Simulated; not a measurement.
# Se4Br4Pb6, a composed functional: a self-consistent calculation at fixed positions

Program: an electronic-structure code (development build), plane waves with its own PAW datasets. The cell is a known structure type with other elements put in, at an estimated volume. It was generated, and needn't be a real material.

## Input

Lengths are in Å, energies in eV and positions fractional. Keys for the starting density, mixing and convergence are left out.

```yaml
crystal:
  lattice:
    - [-4.716364, 4.716364, 4.716364]
    - [4.716364, -4.716364, 4.716364]
    - [4.716364, 4.716364, -4.716364]
  atoms:
    - { symbol: Se, position: [0.548, 0.548, 0.548] }
    - { symbol: Se, position: [0.5, 0.0, 0.952] }
    - { symbol: Se, position: [0.952, 0.5, 0.0] }
    - { symbol: Se, position: [0.0, 0.952, 0.5] }
    - { symbol: Br, position: [0.028, 0.028, 0.028] }
    - { symbol: Br, position: [0.5, 0.0, 0.472] }
    - { symbol: Br, position: [0.472, 0.5, 0.0] }
    - { symbol: Br, position: [0.0, 0.472, 0.5] }
    - { symbol: Pb, position: [0.25, 0.555, 0.305] }
    - { symbol: Pb, position: [0.75, 0.945, 0.195] }
    - { symbol: Pb, position: [0.305, 0.25, 0.555] }
    - { symbol: Pb, position: [0.195, 0.75, 0.945] }
    - { symbol: Pb, position: [0.555, 0.305, 0.25] }
    - { symbol: Pb, position: [0.945, 0.195, 0.75] }
kpoints:
  mp_grid: { grid: [3, 3, 3], shift: [0.5, 0.5, 0.5] }
magnetization:
  spin_polarized: false
scf:
  occupations: { method: fermi_dirac }
  lower_state_search: "off"
hamiltonian:
  pseudopotentials: { kind: paw }
  xc: { exchange: { pbe: 0.88, rpw86: 0.12 }, correlation: pbe }
basis:
  ecutwfc: 420
```

## Result

- Free energy: -104541.5782 eV per cell, -7467.2556 eV per atom (its zero depends on the PAW datasets)
- Energy extrapolated to zero smearing: -104541.5499 eV per cell
- Valence electrons: 176
- k-points at the start of the run: 4
- Spin: not polarised

Electrons near each atom are the smooth valence density's integral over a sphere (radii in Å: Se 1.40, Br 1.40, Pb 1.40). The spheres may overlap, only waves up to 11 Å⁻¹ are summed, and the values aren't ionic charges.

| Atom | Electrons |
|---|---|
| Se 1 | 15.18 |
| Se 2 | 15.18 |
| Se 3 | 15.18 |
| Se 4 | 15.18 |
| Br 5 | 6.04 |
| Br 6 | 6.04 |
| Br 7 | 6.04 |
| Br 8 | 6.04 |
| Pb 9 | 12.03 |
| Pb 10 | 12.03 |
| Pb 11 | 12.03 |
| Pb 12 | 12.03 |
| Pb 13 | 12.03 |
| Pb 14 | 12.03 |

Long-wave Fourier components of the smooth valence density, as its integral over the cell times exp(-iG·r), in electrons:

| h k l | d, Å | Re | Im |
|---|---|---|---|
| 0 1 -1 | 6.670 | 0.00 | 7.63 |
| 1 0 0 | 6.670 | 0.00 | -7.63 |
| 0 0 1 | 6.670 | 0.00 | -7.63 |
| 0 1 0 | 6.670 | 0.00 | -7.63 |
| 1 0 -1 | 6.670 | 0.00 | -7.63 |
| 1 -1 0 | 6.670 | 0.00 | 7.63 |
| 1 1 -1 | 4.716 | -48.7 | 0.00 |
| 1 -1 1 | 4.716 | -48.7 | 0.00 |
| 1 -1 -1 | 4.716 | -48.7 | 0.00 |
| 0 1 -2 | 3.851 | 9.35 | 15.0 |
| 0 2 -1 | 3.851 | -9.35 | 15.0 |
| 1 0 1 | 3.851 | 9.35 | 15.0 |
| 1 1 0 | 3.851 | 9.35 | 15.0 |
| 1 1 -2 | 3.851 | -9.35 | -15.0 |

This state isn't known to be the ground state.
